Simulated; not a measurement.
# NdSn2Ni, a composed functional: a self-consistent calculation at fixed positions

Program: an electronic-structure code (development build), plane waves with its own PAW datasets. The system is an isolated atom, molecule or cluster in a periodic box.

## Input

Lengths are in Å, energies in eV and positions fractional. Keys for the starting density, mixing and convergence are left out.

```yaml
crystal:
  lattice:
    - [12.532369, 0.0, 0.0]
    - [0.0, 12.673066, 0.0]
    - [0.0, 0.0, 12.727083]
  atoms:
    - { symbol: Nd, position: [0.46893679, 0.383400183, 0.410484344] }
    - { symbol: Sn, position: [0.387704491, 0.509670872, 0.618227055] }
    - { symbol: Sn, position: [0.433902536, 0.616599817, 0.47934996] }
    - { symbol: Ni, position: [0.612295509, 0.594838019, 0.381772945] }
kpoints:
  mp_grid: { grid: [1, 1, 1], shift: [0.0, 0.0, 0.0] }
magnetization:
  spin_polarized: false
scf:
  occupations: { method: gaussian, width: 0.129 }
hamiltonian:
  pseudopotentials: { kind: paw }
  xc: { exchange: r2scan, correlation: pbe }
basis:
  ecutwfc: 500
```

## Result

- Free energy: -25253.3491 eV per cell, -6313.3373 eV per atom (its zero depends on the PAW datasets)
- Energy extrapolated to zero smearing: -25253.2466 eV per cell
- Valence electrons: 60
- k-points at the start of the run: 1
- Spin: not polarised

Electrons near each atom are the smooth valence density's integral over a sphere (radii in Å: Nd 1.40, Sn 1.40, Ni 1.38). The spheres may overlap, only waves up to 11 Å⁻¹ are summed, and the values aren't ionic charges.

| Atom | Electrons |
|---|---|
| Nd 1 | 11.57 |
| Sn 2 | 12.39 |
| Sn 3 | 12.47 |
| Ni 4 | 17.13 |

Long-wave Fourier components of the smooth valence density, as its integral over the cell times exp(-iG·r), in electrons:

| h k l | d, Å | Re | Im |
|---|---|---|---|
| 0 0 1 | 12.727 | -47.5 | -11.3 |
| 0 1 0 | 12.673 | -48.2 | 11.5 |
| 1 0 0 | 12.532 | -49.0 | -5.39 |
| 0 1 1 | 8.980 | 40.9 | -2.60 |
| 0 1 -1 | 8.980 | 34.9 | -16.6 |
| 1 0 1 | 8.930 | 50.7 | 15.5 |
| 1 0 -1 | 8.930 | 27.7 | -4.90 |
| 1 1 0 | 8.911 | 35.2 | -3.32 |
| 1 -1 0 | 8.911 | 42.8 | 13.1 |
| 1 1 1 | 7.300 | -40.8 | 0.79 |
| 1 1 -1 | 7.300 | -16.8 | 4.34 |
| 1 -1 1 | 7.300 | -41.8 | -22.8 |
| 1 -1 -1 | 7.300 | -24.2 | -0.27 |
| 0 0 2 | 6.364 | 19.2 | 17.8 |

This state isn't known to be the ground state.
